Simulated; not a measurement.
# B4Pr2, PBE: a self-consistent calculation at fixed positions

Program: an electronic-structure code (development build), plane waves with its own PAW datasets. The cell is a known structure type with other elements put in, then strained and with its atoms displaced. It was generated, and needn't be a real material.

## Input

Lengths are in Å, energies in eV and positions fractional. Keys for the starting density, mixing and convergence are left out.

```yaml
crystal:
  lattice:
    - [0.014586, 3.712926, 0.014703]
    - [3.709268, 0.014586, -0.018079]
    - [1.891718, 1.839529, -6.04239]
  atoms:
    - { symbol: B, position: [0.420464, 0.421229, 0.157275] }
    - { symbol: B, position: [0.202093, 0.673911, 0.666637] }
    - { symbol: B, position: [0.31364, 0.865641, 0.316699] }
    - { symbol: B, position: [0.60832, 0.584897, 0.830945] }
    - { symbol: Pr, position: [0.001051, 0.035986, 0.9875] }
    - { symbol: Pr, position: [0.743155, 0.24326, 0.512454] }
kpoints:
  mp_grid: { grid: [5, 5, 3], shift: [0.5, 0.5, 0.0] }
magnetization:
  spin_polarized: false
scf:
  occupations: { method: fermi_dirac }
  lower_state_search: "off"
hamiltonian:
  pseudopotentials: { kind: paw }
  xc: pbe
basis:
  ecutwfc: 420
```

## Result

- Free energy: -14493.0006 eV per cell, -2415.5001 eV per atom (its zero depends on the PAW datasets)
- Energy extrapolated to zero smearing: -14492.7107 eV per cell
- Valence electrons: 38
- k-points at the start of the run: 38
- Spin: not polarised

Electrons near each atom are the smooth valence density's integral over a sphere (radii in Å: B 1.15, Pr 1.40). The spheres may overlap, only waves up to 11 Å⁻¹ are summed, and the values aren't ionic charges.

| Atom | Electrons |
|---|---|
| B 1 | 2.67 |
| B 2 | 2.68 |
| B 3 | 2.62 |
| B 4 | 2.75 |
| Pr 5 | 10.58 |
| Pr 6 | 10.54 |

Long-wave Fourier components of the smooth valence density, as its integral over the cell times exp(-iG·r), in electrons:

| h k l | d, Å | Re | Im |
|---|---|---|---|
| 0 0 1 | 6.040 | 0.34 | 1.59 |
| 1 0 0 | 3.557 | 3.63 | 3.92 |
| 0 1 1 | 3.555 | 3.88 | 2.80 |
| 1 0 1 | 3.541 | 3.54 | -3.74 |
| 0 1 0 | 3.536 | 4.38 | -5.61 |
| 0 0 2 | 3.020 | 8.10 | -0.29 |
| 0 1 2 | 2.742 | 4.13 | -5.14 |
| 1 0 -1 | 2.741 | 5.45 | -4.81 |
| 1 0 2 | 2.719 | 4.84 | 6.03 |
| 0 1 -1 | 2.715 | 3.85 | 3.55 |
| 1 1 1 | 2.635 | 0.00 | -0.63 |
| 1 -1 0 | 2.614 | -0.03 | 0.62 |
| 1 1 2 | 2.416 | 9.09 | -0.61 |
| 1 1 0 | 2.414 | 9.20 | -0.81 |

This state isn't known to be the ground state.
